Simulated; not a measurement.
# Ni2SnMg, PBE: a self-consistent calculation at fixed positions

Program: an electronic-structure code (development build), plane waves with its own PAW datasets. The cell is a known structure type with other elements put in, then strained and with its atoms displaced. It was generated, and needn't be a real material.

## Input

Lengths are in Å, energies in eV and positions fractional. Keys for the starting density, mixing and convergence are left out.

```yaml
crystal:
  lattice:
    - [-0.006109, 3.142857, 3.162389]
    - [3.107189, -0.005701, 3.161981]
    - [3.13109, 3.166351, -0.029602]
  atoms:
    - { symbol: Ni, position: [0.583162, 0.393662, 0.515989] }
    - { symbol: Sn, position: [0.796304, 0.691249, 0.769466] }
    - { symbol: Mg, position: [0.167047, 0.302892, 0.29417] }
    - { symbol: Ni, position: [0.974805, 0.947166, 0.042131] }
kpoints:
  mp_grid: { grid: [5, 5, 5], shift: [0.5, 0.5, 0.5] }
magnetization:
  spin_polarized: false
scf:
  occupations: { method: fermi_dirac }
  lower_state_search: "off"
hamiltonian:
  pseudopotentials: { kind: paw }
  xc: pbe
basis:
  ecutwfc: 420
```

## Result

- Free energy: -19627.3809 eV per cell, -4906.8452 eV per atom (its zero depends on the PAW datasets)
- Energy extrapolated to zero smearing: -19627.3422 eV per cell
- Valence electrons: 60
- k-points at the start of the run: 63
- Spin: not polarised

Electrons near each atom are the smooth valence density's integral over a sphere (radii in Å: Ni 1.38, Sn 1.40, Mg 1.40). The spheres may overlap, only waves up to 11 Å⁻¹ are summed, and the values aren't ionic charges.

| Atom | Electrons |
|---|---|
| Ni 1 | 17.63 |
| Sn 2 | 12.43 |
| Mg 3 | 9.40 |
| Ni 4 | 17.58 |

Long-wave Fourier components of the smooth valence density, as its integral over the cell times exp(-iG·r), in electrons:

| h k l | d, Å | Re | Im |
|---|---|---|---|
| 0 0 1 | 3.669 | -1.42 | -0.42 |
| 1 0 0 | 3.633 | 8.38 | 12.1 |
| 0 1 0 | 3.632 | -3.57 | -2.83 |
| 1 1 1 | 3.624 | -0.10 | 0.91 |
| 1 1 0 | 3.177 | 10.6 | 6.61 |
| 1 0 1 | 3.157 | 10.4 | -8.04 |
| 0 1 1 | 3.122 | 11.5 | 10.6 |
| 0 1 -1 | 2.250 | 29.2 | 16.9 |
| 1 0 -1 | 2.237 | 31.0 | 3.37 |
| 2 1 1 | 2.229 | 31.8 | -0.38 |
| 1 1 2 | 2.226 | 34.3 | -4.24 |
| 1 2 1 | 2.216 | 29.3 | 12.8 |
| 1 -1 0 | 2.214 | 24.0 | -11.5 |
| 1 1 -1 | 1.922 | -0.93 | 4.35 |

This state isn't known to be the ground state.
